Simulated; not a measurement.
# Pt4Hg2Se6, r2SCAN: a self-consistent calculation at fixed positions

Program: an electronic-structure code (development build), plane waves with its own PAW datasets. The cell is disordered. It was generated, and needn't be a real material.

## Input

Lengths are in Å, energies in eV and positions fractional. Keys for the starting density, mixing and convergence are left out.

```yaml
crystal:
  lattice:
    - [6.301147, 0.493516, 1.158404]
    - [0.257551, 7.211425, -0.279656]
    - [0.010403, -0.670514, 6.974918]
  atoms:
    - { symbol: Pt, position: [0.547212, 0.153224, 0.663898] }
    - { symbol: Pt, position: [0.359016, 0.139534, 0.161097] }
    - { symbol: Pt, position: [0.776997, 0.742974, 0.581826] }
    - { symbol: Pt, position: [0.660884, 0.396399, 0.334458] }
    - { symbol: Hg, position: [0.060952, 0.165125, 0.721797] }
    - { symbol: Hg, position: [0.113918, 0.489619, 0.050115] }
    - { symbol: Se, position: [0.389976, 0.768657, 0.902491] }
    - { symbol: Se, position: [0.933555, 0.860923, 0.950209] }
    - { symbol: Se, position: [0.35494, 0.817007, 0.395073] }
    - { symbol: Se, position: [0.70138, 0.458213, 0.916252] }
    - { symbol: Se, position: [0.183816, 0.472434, 0.47756] }
    - { symbol: Se, position: [0.935719, 0.034613, 0.343174] }
kpoints:
  mp_grid: { grid: [3, 3, 3], shift: [0.0, 0.0, 0.0] }
magnetization:
  spin_polarized: false
scf:
  occupations: { method: fermi_dirac, width: 0.0505 }
  lower_state_search: "off"
hamiltonian:
  pseudopotentials: { kind: paw }
  xc: r2scan
basis:
  ecutwfc: 500
```

## Result

- Free energy: -110662.1694 eV per cell, -9221.8474 eV per atom (its zero depends on the PAW datasets)
- Energy extrapolated to zero smearing: -110662.1292 eV per cell
- Valence electrons: 208
- k-points at the start of the run: 14
- Spin: not polarised

Electrons near each atom are the smooth valence density's integral over a sphere (radii in Å: Pt 1.40, Hg 1.40, Se 1.40). The spheres may overlap, only waves up to 11 Å⁻¹ are summed, and the values aren't ionic charges.

| Atom | Electrons |
|---|---|
| Pt 1 | 16.54 |
| Pt 2 | 16.52 |
| Pt 3 | 16.53 |
| Pt 4 | 16.53 |
| Hg 5 | 18.41 |
| Hg 6 | 18.42 |
| Se 7 | 14.61 |
| Se 8 | 14.66 |
| Se 9 | 14.58 |
| Se 10 | 14.65 |
| Se 11 | 14.64 |
| Se 12 | 14.64 |

Long-wave Fourier components of the smooth valence density, as the integral over the cell of the density times exp(-iG·r), in electrons:

| h k l | d, Å | Re | Im |
|---|---|---|---|
| 0 1 0 | 7.095 | 0.01 | -6.55 |
| 0 0 1 | 6.817 | -3.70 | 3.35 |
| 1 0 0 | 6.274 | 6.69 | -5.24 |
| 0 1 -1 | 5.348 | -5.39 | -1.63 |
| 1 0 1 | 5.128 | -6.91 | -4.66 |
| 1 1 0 | 5.039 | -0.23 | -3.71 |
| 0 1 1 | 4.573 | -14.6 | 11.9 |
| 1 -1 0 | 4.421 | 3.03 | -5.20 |
| 1 0 -1 | 4.232 | 20.0 | -12.7 |
| 1 -1 1 | 4.175 | -13.0 | -3.16 |
| 1 1 1 | 4.137 | 4.44 | -11.8 |
| 1 1 -1 | 3.972 | -7.23 | 4.51 |
| 0 2 0 | 3.547 | 2.16 | 4.88 |
| 0 0 2 | 3.408 | 16.3 | 18.9 |

This state isn't known to be the ground state.
